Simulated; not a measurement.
# Ir6Hf2B8, PBE: a self-consistent calculation at fixed positions

Program: an electronic-structure code (development build), plane waves with its own PAW datasets. The cell is strained, with displaced atoms. It was generated, and needn't be a real material.

## Input

Lengths are in Å, energies in eV and positions fractional. Keys for the starting density, mixing and convergence are left out.

```yaml
crystal:
  lattice:
    - [7.647966, -0.004442, 0.031345]
    - [-3.82783, 6.615207, -0.022589]
    - [0.014481, -0.003689, 3.539977]
  atoms:
    - { symbol: Ir, position: [0.085322, 0.327572, 0.267097] }
    - { symbol: Ir, position: [0.74232, 0.070151, 0.746579] }
    - { symbol: Ir, position: [0.676958, 0.746305, 0.237826] }
    - { symbol: Ir, position: [0.924176, 0.661642, 0.738931] }
    - { symbol: Ir, position: [0.261327, 0.934587, 0.264947] }
    - { symbol: Ir, position: [0.335132, 0.254025, 0.740703] }
    - { symbol: Hf, position: [0.330596, 0.669823, 0.752428] }
    - { symbol: Hf, position: [0.662304, 0.330268, 0.2606] }
    - { symbol: B, position: [0.006664, 0.013956, 0.012866] }
    - { symbol: B, position: [0.996737, 0.997552, 0.501247] }
    - { symbol: B, position: [0.404847, 0.442351, 0.2526] }
    - { symbol: B, position: [0.954738, 0.397004, 0.744393] }
    - { symbol: B, position: [0.560271, 0.961307, 0.241846] }
    - { symbol: B, position: [0.61467, 0.568538, 0.750175] }
    - { symbol: B, position: [0.038074, 0.596276, 0.237128] }
    - { symbol: B, position: [0.444216, 0.04398, 0.746235] }
kpoints:
  mp_grid: { grid: [3, 3, 5], shift: [0.0, 0.0, 0.5] }
magnetization:
  spin_polarized: false
scf:
  occupations: { method: fermi_dirac }
  lower_state_search: "off"
hamiltonian:
  pseudopotentials: { kind: paw }
  xc: pbe
basis:
  ecutwfc: 420
```

## Result

- Free energy: -104309.6622 eV per cell, -6519.3539 eV per atom (its zero depends on the PAW datasets)
- Energy extrapolated to zero smearing: -104309.5893 eV per cell
- Valence electrons: 178
- k-points at the start of the run: 23
- Spin: not polarised

Electrons near each atom are the smooth valence density's integral over a sphere (radii in Å: Ir 1.40, Hf 1.40, B 1.15). The spheres may overlap, only waves up to 11 Å⁻¹ are summed, and the values aren't ionic charges.

| Atom | Electrons |
|---|---|
| Ir 1 | 16.35 |
| Ir 2 | 16.39 |
| Ir 3 | 16.38 |
| Ir 4 | 16.44 |
| Ir 5 | 16.37 |
| Ir 6 | 16.40 |
| Hf 7 | 24.06 |
| Hf 8 | 24.13 |
| B 9 | 3.04 |
| B 10 | 3.05 |
| B 11 | 3.19 |
| B 12 | 3.14 |
| B 13 | 3.20 |
| B 14 | 3.22 |
| B 15 | 3.14 |
| B 16 | 3.27 |

Long-wave Fourier components of the smooth valence density, as its integral over the cell times exp(-iG·r), in electrons:

| h k l | d, Å | Re | Im |
|---|---|---|---|
| 1 -1 0 | 6.624 | -10.8 | -1.58 |
| 1 0 0 | 6.617 | -12.4 | -0.39 |
| 0 1 0 | 6.613 | -9.90 | -1.12 |
| 2 -1 0 | 3.824 | 10.4 | 2.55 |
| 1 -2 0 | 3.821 | 10.2 | 2.33 |
| 1 1 0 | 3.818 | 6.28 | 1.05 |
| 0 0 1 | 3.540 | -4.06 | 0.00 |
| 2 -2 0 | 3.312 | -29.5 | 0.99 |
| 2 0 0 | 3.309 | -31.0 | -0.23 |
| 0 2 0 | 3.307 | -29.0 | -1.55 |
| 1 -1 1 | 3.133 | -16.3 | -0.36 |
| 1 0 1 | 3.129 | 15.7 | 1.42 |
| 0 1 -1 | 3.124 | 18.8 | 3.54 |
| 0 1 1 | 3.118 | -18.2 | 1.96 |

This state isn't known to be the ground state.
